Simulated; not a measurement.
# O8Se2Cr2, r2SCAN: a self-consistent calculation at fixed positions

Program: an electronic-structure code (development build), plane waves with its own PAW datasets. The cell is a known structure type with other elements put in, at an estimated volume. It was generated, and needn't be a real material.

## Input

Lengths are in Å, energies in eV and positions fractional. Keys for the starting density, mixing and convergence are left out.

```yaml
crystal:
  lattice:
    - [2.65933274, 4.04548671, 0.0]
    - [2.65933274, -4.04548671, 0.0]
    - [0.0, 0.0, -6.53922348]
  atoms:
    - { symbol: O, position: [0.25, 0.75, 0.95] }
    - { symbol: O, position: [0.75, 0.25, 0.45] }
    - { symbol: O, position: [0.75, 0.25, 0.05] }
    - { symbol: O, position: [0.25, 0.75, 0.55] }
    - { symbol: Se, position: [0.36, 0.64, 0.75] }
    - { symbol: Se, position: [0.64, 0.36, 0.25] }
    - { symbol: Cr, position: [0.0, 0.0, 0.0] }
    - { symbol: Cr, position: [0.0, 0.0, 0.5] }
    - { symbol: O, position: [0.73, 0.77, 0.75] }
    - { symbol: O, position: [0.27, 0.23, 0.25] }
    - { symbol: O, position: [0.77, 0.73, 0.25] }
    - { symbol: O, position: [0.23, 0.27, 0.75] }
kpoints:
  mp_grid: { grid: [4, 4, 3], shift: [0.5, 0.5, 0.5] }
magnetization:
  spin_polarized: false
scf:
  occupations: { method: gaussian, width: 0.0132 }
  lower_state_search: "off"
hamiltonian:
  pseudopotentials: { kind: paw }
  xc: r2scan
basis:
  ecutwfc: 500
```

## Result

- Free energy: -22256.8761 eV per cell, -1854.7397 eV per atom (its zero depends on the PAW datasets)
- Energy extrapolated to zero smearing: -22256.8746 eV per cell
- Valence electrons: 108
- k-points at the start of the run: 12
- Spin: not polarised

Electrons near each atom are the smooth valence density's integral over a sphere (radii in Å: O 0.95, Se 1.40, Cr 1.40). The spheres may overlap, only waves up to 11 Å⁻¹ are summed, and the values aren't ionic charges.

| Atom | Electrons |
|---|---|
| O 1 | 5.93 |
| O 2 | 5.93 |
| O 3 | 5.93 |
| O 4 | 5.93 |
| Se 5 | 18.81 |
| Se 6 | 18.81 |
| Cr 7 | 13.43 |
| Cr 8 | 13.43 |
| O 9 | 5.87 |
| O 10 | 5.87 |
| O 11 | 5.87 |
| O 12 | 5.87 |

Long-wave Fourier components of the smooth valence density, as its integral over the cell times exp(-iG·r), in electrons:

| h k l | d, Å | Re | Im |
|---|---|---|---|
| 0 1 0 | 4.444 | 6.41 | 0.00 |
| 1 0 0 | 4.444 | 6.41 | 0.00 |
| 1 -1 0 | 4.045 | 16.3 | 0.00 |
| 0 1 1 | 3.676 | -24.1 | 0.00 |
| 0 1 -1 | 3.676 | 24.1 | 0.00 |
| 1 0 1 | 3.676 | 24.1 | 0.00 |
| 1 0 -1 | 3.676 | -24.1 | 0.00 |
| 1 -1 1 | 3.440 | -27.0 | 0.00 |
| 1 -1 -1 | 3.440 | 27.0 | 0.00 |
| 0 0 2 | 3.270 | -6.03 | 0.00 |
| 1 1 0 | 2.659 | 36.7 | 0.00 |
| 0 1 2 | 2.634 | 29.4 | 0.00 |
| 0 1 -2 | 2.634 | 29.4 | 0.00 |
| 1 0 2 | 2.634 | 29.4 | 0.00 |

This state isn't known to be the ground state.
